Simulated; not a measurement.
# Cr2Ce2S4O2TbSn2Co2, r2SCAN: a self-consistent calculation at fixed positions

Program: an electronic-structure code (development build), plane waves with its own PAW datasets. The cell is a stack of two films. It was generated, and needn't be a real material.

## Input

Lengths are in Å, energies in eV and positions fractional. Keys for the starting density, mixing and convergence are left out.

```yaml
crystal:
  lattice:
    - [3.954854, 0.007351, 0.004793]
    - [1.966753, -5.656885, 0.011233]
    - [0.015417, -0.019574, 12.5312]
  atoms:
    - { symbol: Cr, position: [0.673748, 0.160841, 0.485379] }
    - { symbol: Cr, position: [0.203443, 0.158648, 0.199121] }
    - { symbol: Ce, position: [0.503321, 0.598844, 0.07137] }
    - { symbol: Ce, position: [0.935552, 0.686423, 0.322844] }
    - { symbol: S, position: [0.732154, 0.065202, 0.086718] }
    - { symbol: S, position: [0.667732, 0.243082, 0.309538] }
    - { symbol: O, position: [0.022283, 0.491329, 0.164905] }
    - { symbol: O, position: [0.360925, 0.82452, 0.234591] }
    - { symbol: S, position: [0.055176, 0.427459, 0.50283] }
    - { symbol: S, position: [0.339939, 0.888598, 0.469063] }
    - { symbol: Tb, position: [0.74043, 0.540001, 0.666732] }
    - { symbol: Sn, position: [0.427098, 0.174199, 0.784588] }
    - { symbol: Sn, position: [0.18905, 0.612545, 0.880945] }
    - { symbol: Co, position: [0.571559, 0.836123, 0.914736] }
    - { symbol: Co, position: [0.017369, 0.972314, 0.748409] }
kpoints:
  mp_grid: { grid: [5, 3, 2], shift: [0.5, 0.5, 0.5] }
magnetization:
  spin_polarized: false
scf:
  occupations: { method: methfessel_paxton, width: 0.0239 }
hamiltonian:
  pseudopotentials: { kind: paw }
  xc: r2scan
basis:
  ecutwfc: 500
```

## Result

- Free energy: -57004.4673 eV per cell, -3800.2978 eV per atom (its zero depends on the PAW datasets)
- Energy extrapolated to zero smearing: -57004.4669 eV per cell
- Valence electrons: 169
- k-points at the start of the run: 15
- Spin: not polarised

Electrons near each atom are the smooth valence density's integral over a sphere (radii in Å: Cr 1.40, Ce 1.40, S 1.32, O 0.95, Tb 1.40, Sn 1.40, Co 1.39). The spheres may overlap, only waves up to 11 Å⁻¹ are summed, and the values aren't ionic charges.

| Atom | Electrons |
|---|---|
| Cr 1 | 13.28 |
| Cr 2 | 13.70 |
| Ce 3 | 9.50 |
| Ce 4 | 9.32 |
| S 5 | 5.33 |
| S 6 | 5.50 |
| O 7 | 5.78 |
| O 8 | 5.73 |
| S 9 | 5.58 |
| S 10 | 5.35 |
| Tb 11 | 16.85 |
| Sn 12 | 12.61 |
| Sn 13 | 12.72 |
| Co 14 | 16.93 |
| Co 15 | 16.74 |

Long-wave Fourier components of the smooth valence density, as its integral over the cell times exp(-iG·r), in electrons:

| h k l | d, Å | Re | Im |
|---|---|---|---|
| 0 0 1 | 12.531 | 8.74 | 14.0 |
| 0 0 2 | 6.266 | -24.0 | 6.09 |
| 0 1 0 | 5.660 | 7.80 | 8.68 |
| 0 1 1 | 5.165 | -7.67 | 23.5 |
| 0 1 -1 | 5.153 | 10.9 | 16.6 |
| 0 1 2 | 4.207 | -24.3 | 20.2 |
| 0 1 -2 | 4.194 | 6.90 | -8.63 |
| 0 0 3 | 4.177 | -20.7 | -1.65 |
| 1 0 0 | 3.738 | -5.79 | 4.42 |
| 1 1 0 | 3.729 | -7.91 | -6.31 |
| 1 0 1 | 3.583 | -20.3 | -19.4 |
| 1 0 -1 | 3.581 | -0.88 | -14.1 |
| 1 1 1 | 3.578 | -12.2 | 3.86 |
| 1 1 -1 | 3.571 | -5.51 | -10.1 |

This state isn't known to be the ground state.
